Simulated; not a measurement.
# O3Cu2Ca, a composed functional: a self-consistent calculation at fixed positions

Program: an electronic-structure code (development build), plane waves with its own PAW datasets. The cell is a known structure type with other elements put in, at an estimated volume. It was generated, and needn't be a real material.

## Input

Lengths are in Å, energies in eV and positions fractional. Keys for the starting density, mixing and convergence are left out.

```yaml
crystal:
  lattice:
    - [3.796611, 0.0, 0.0]
    - [1.898306, -5.583374, 0.0]
    - [0.0, 0.0, -3.372941]
  atoms:
    - { symbol: O, position: [0.5, 0.0, 0.0] }
    - { symbol: Cu, position: [0.3342, 0.3316, 0.0] }
    - { symbol: Cu, position: [0.6658, 0.6684, 0.0] }
    - { symbol: O, position: [0.1699, 0.6602, 0.0] }
    - { symbol: O, position: [0.8301, 0.3398, 0.0] }
    - { symbol: Ca, position: [0.0, 0.0, 0.5] }
kpoints:
  mp_grid: { grid: [5, 3, 5], shift: [0.5, 0.0, 0.5] }
magnetization:
  spin_polarized: false
scf:
  occupations: { method: fermi_dirac }
  lower_state_search: "off"
hamiltonian:
  pseudopotentials: { kind: paw }
  xc: { exchange: r2scan, correlation: pbesol }
basis:
  ecutwfc: 500
```

## Result

- Free energy: -16808.2329 eV per cell, -2801.3721 eV per atom (its zero depends on the PAW datasets)
- Energy extrapolated to zero smearing: -16808.2052 eV per cell
- Valence electrons: 66
- k-points at the start of the run: 24
- Spin: not polarised

Electrons near each atom are the smooth valence density's integral over a sphere (radii in Å: O 0.95, Cu 1.40, Ca 1.40). The spheres may overlap, only waves up to 11 Å⁻¹ are summed, and the values aren't ionic charges.

| Atom | Electrons |
|---|---|
| O 1 | 5.79 |
| Cu 2 | 19.69 |
| Cu 3 | 19.69 |
| O 4 | 5.78 |
| O 5 | 5.78 |
| Ca 6 | 8.44 |

Long-wave Fourier components of the smooth valence density, as the integral over the cell of the density times exp(-iG·r), in electrons:

| h k l | d, Å | Re | Im |
|---|---|---|---|
| 0 1 0 | 5.583 | -9.29 | 0.00 |
| 1 0 0 | 3.595 | -9.41 | 0.00 |
| 1 1 0 | 3.595 | -9.41 | 0.00 |
| 0 0 1 | 3.373 | 38.7 | 0.00 |
| 0 1 1 | 2.887 | -19.6 | 0.00 |
| 0 1 -1 | 2.887 | -19.6 | 0.00 |
| 0 2 0 | 2.792 | -8.60 | 0.00 |
| 1 2 0 | 2.658 | 19.9 | 0.00 |
| 1 -1 0 | 2.658 | 19.9 | 0.00 |
| 1 0 1 | 2.460 | -18.0 | 0.00 |
| 1 0 -1 | 2.460 | -18.0 | 0.00 |
| 1 1 1 | 2.460 | -18.0 | 0.00 |
| 1 1 -1 | 2.460 | -18.0 | 0.00 |
| 0 2 1 | 2.151 | -16.0 | 0.00 |

This state isn't known to be the ground state.
